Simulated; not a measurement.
# CoI2, PBE with spin-orbit coupling: a self-consistent calculation at fixed positions

Program: an electronic-structure code (development build), plane waves with its own PAW datasets. The cell is a known structure type with other elements put in, at an estimated volume. It was generated, and needn't be a real material.

## Input

Lengths are in Å, energies in eV and positions fractional. Keys for the starting density, mixing and convergence are left out.

```yaml
crystal:
  lattice:
    - [4.255665, 0.0, 0.0]
    - [-2.127833, 3.685516, 0.0]
    - [0.0, 0.0, 6.548718]
  atoms:
    - { symbol: Co, position: [0.0, 0.0, 0.0], spin: 3, spin_axis: [1.0, 0.0, 0.0] }
    - { symbol: I, position: [0.33333, 0.66667, 0.25] }
    - { symbol: I, position: [0.66667, 0.33333, 0.75] }
kpoints:
  mp_grid: { grid: [5, 5, 3], shift: [0.0, 0.0, 0.5] }
magnetization:
  noncollinear: true
  spin_orbit: true
scf:
  occupations: { method: fermi_dirac }
hamiltonian:
  pseudopotentials: { kind: paw_fr }
  xc: pbe
basis:
  ecutwfc: 420
```

## Result

- Free energy: -20158.0352 eV per cell, -6719.3451 eV per atom (its zero depends on the PAW datasets)
- Energy extrapolated to zero smearing: -20157.9951 eV per cell
- Valence electrons: 51
- k-points at the start of the run: 24
- Spin: spinor wavefunctions
- Total spin moment of the cell: about (2.9, 0.0, 0.0) μB

Electrons near each atom are the smooth valence density's integral over a sphere (radii in Å: Co 1.39, I 1.40). The spheres may overlap, only waves up to 11 Å⁻¹ are summed, and the values aren't ionic charges. The spin moments are the program's own, under a smooth weight round each atom that overlaps its neighbours', so an atom can show some of a neighbour's spin and they needn't add up to the total.

| Atom | Electrons | Spin moment (x, y, z), μB |
|---|---|---|
| Co 1 | 15.82 | 2.27, 0.00, 0.00 |
| I 2 | 15.03 | 0.12, 0.00, 0.00 |
| I 3 | 15.03 | 0.12, 0.00, 0.00 |

Long-wave Fourier components of the smooth valence density, as its integral over the cell times exp(-iG·r), in electrons:

| h k l | d, Å | Re | Im |
|---|---|---|---|
| 0 0 1 | 6.549 | 15.7 | 0.00 |
| 0 1 0 | 3.686 | 1.80 | 0.00 |
| 1 0 0 | 3.686 | 1.80 | 0.00 |
| 1 -1 0 | 3.686 | 1.80 | 0.00 |
| 0 0 2 | 3.274 | -8.68 | 0.00 |
| 0 1 1 | 3.212 | 31.3 | 0.00 |
| 0 1 -1 | 3.212 | -5.67 | 0.00 |
| 1 -1 1 | 3.212 | 31.3 | 0.00 |
| 1 -1 -1 | 3.212 | -5.67 | 0.00 |
| 1 0 1 | 3.212 | -5.67 | 0.00 |
| 1 0 -1 | 3.212 | 31.3 | 0.00 |
| 0 1 2 | 2.448 | 19.4 | 0.00 |
| 0 1 -2 | 2.448 | 19.4 | 0.00 |
| 1 0 2 | 2.448 | 19.4 | 0.00 |

This state isn't known to be the ground state.
